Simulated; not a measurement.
# In4Ni2S8, a composed functional: a self-consistent calculation at fixed positions

Program: an electronic-structure code (development build), plane waves with its own PAW datasets. The cell is a slab in vacuum. It was generated, and needn't be a real material.

## Input

Lengths are in Å, energies in eV and positions fractional. Keys for the starting density, mixing and convergence are left out.

```yaml
crystal:
  lattice:
    - [7.464614, 0.0, 0.0]
    - [-3.941818, -6.486633, 0.0]
    - [0.0, 0.0, 21.98028972]
  atoms:
    - { symbol: In, position: [0.5882, 0.936735, 0.60522258] }
    - { symbol: In, position: [0.130273, 0.911989, 0.6132899] }
    - { symbol: In, position: [0.103558, 0.433268, 0.60945576] }
    - { symbol: In, position: [0.273773, 0.781111, 0.46437745] }
    - { symbol: Ni, position: [0.948805, 0.12669, 0.46159795] }
    - { symbol: Ni, position: [0.588345, 0.430978, 0.4951263] }
    - { symbol: S, position: [0.97473, 0.612995, 0.5581306] }
    - { symbol: S, position: [0.078613, 0.897207, 0.41503207] }
    - { symbol: S, position: [0.428694, 0.046662, 0.55406762] }
    - { symbol: S, position: [0.943531, 0.074044, 0.55495123] }
    - { symbol: S, position: [0.421376, 0.584348, 0.55277844] }
    - { symbol: S, position: [0.561424, 0.869664, 0.41809335] }
    - { symbol: S, position: [0.60241, 0.411017, 0.3867101] }
    - { symbol: S, position: [0.064823, 0.484428, 0.40325602] }
kpoints:
  mp_grid: { grid: [3, 3, 1], shift: [0.5, 0.5, 0.0] }
magnetization:
  spin_polarized: false
scf:
  occupations: { method: fermi_dirac }
  lower_state_search: "off"
hamiltonian:
  pseudopotentials: { kind: paw }
  xc: { exchange: { slater: 0.49, b88: 0.51 }, correlation: pbe }
efield:
  axis: 3
  dipole_correction: true
basis:
  ecutwfc: 420
```

## Result

- Free energy: -40666.8126 eV per cell, -2904.7723 eV per atom (its zero depends on the PAW datasets)
- Energy extrapolated to zero smearing: -40666.5470 eV per cell
- Valence electrons: 136
- k-points at the start of the run: 5
- Spin: not polarised

Electrons near each atom are the smooth valence density's integral over a sphere (radii in Å: In 1.40, Ni 1.38, S 1.32). The spheres may overlap, only waves up to 11 Å⁻¹ are summed, and the values aren't ionic charges.

| Atom | Electrons |
|---|---|
| In 1 | 11.75 |
| In 2 | 11.68 |
| In 3 | 11.58 |
| In 4 | 11.94 |
| Ni 5 | 17.29 |
| Ni 6 | 17.03 |
| S 7 | 5.42 |
| S 8 | 5.07 |
| S 9 | 5.65 |
| S 10 | 5.41 |
| S 11 | 5.30 |
| S 12 | 5.23 |
| S 13 | 4.80 |
| S 14 | 5.01 |

Long-wave Fourier components of the smooth valence density, as its integral over the cell times exp(-iG·r), in electrons:

| h k l | d, Å | Re | Im |
|---|---|---|---|
| 0 0 1 | 21.980 | -119 | 11.4 |
| 0 0 2 | 10.990 | 77.2 | -15.3 |
| 0 0 3 | 7.327 | -28.9 | 8.72 |
| 1 -1 0 | 6.560 | -7.57 | 7.16 |
| 0 1 0 | 6.487 | 7.69 | 3.46 |
| 1 0 0 | 6.379 | 8.02 | -7.50 |
| 1 -1 1 | 6.286 | 1.58 | -10.6 |
| 1 -1 -1 | 6.286 | 8.29 | -1.25 |
| 0 1 1 | 6.221 | -9.52 | 3.64 |
| 0 1 -1 | 6.221 | -2.27 | -7.16 |
| 1 0 1 | 6.126 | 0.49 | 7.37 |
| 1 0 -1 | 6.126 | -11.9 | 2.93 |
| 1 -1 2 | 5.633 | 5.68 | 9.33 |
| 1 -1 -2 | 5.633 | -2.24 | -4.52 |

This state isn't known to be the ground state.
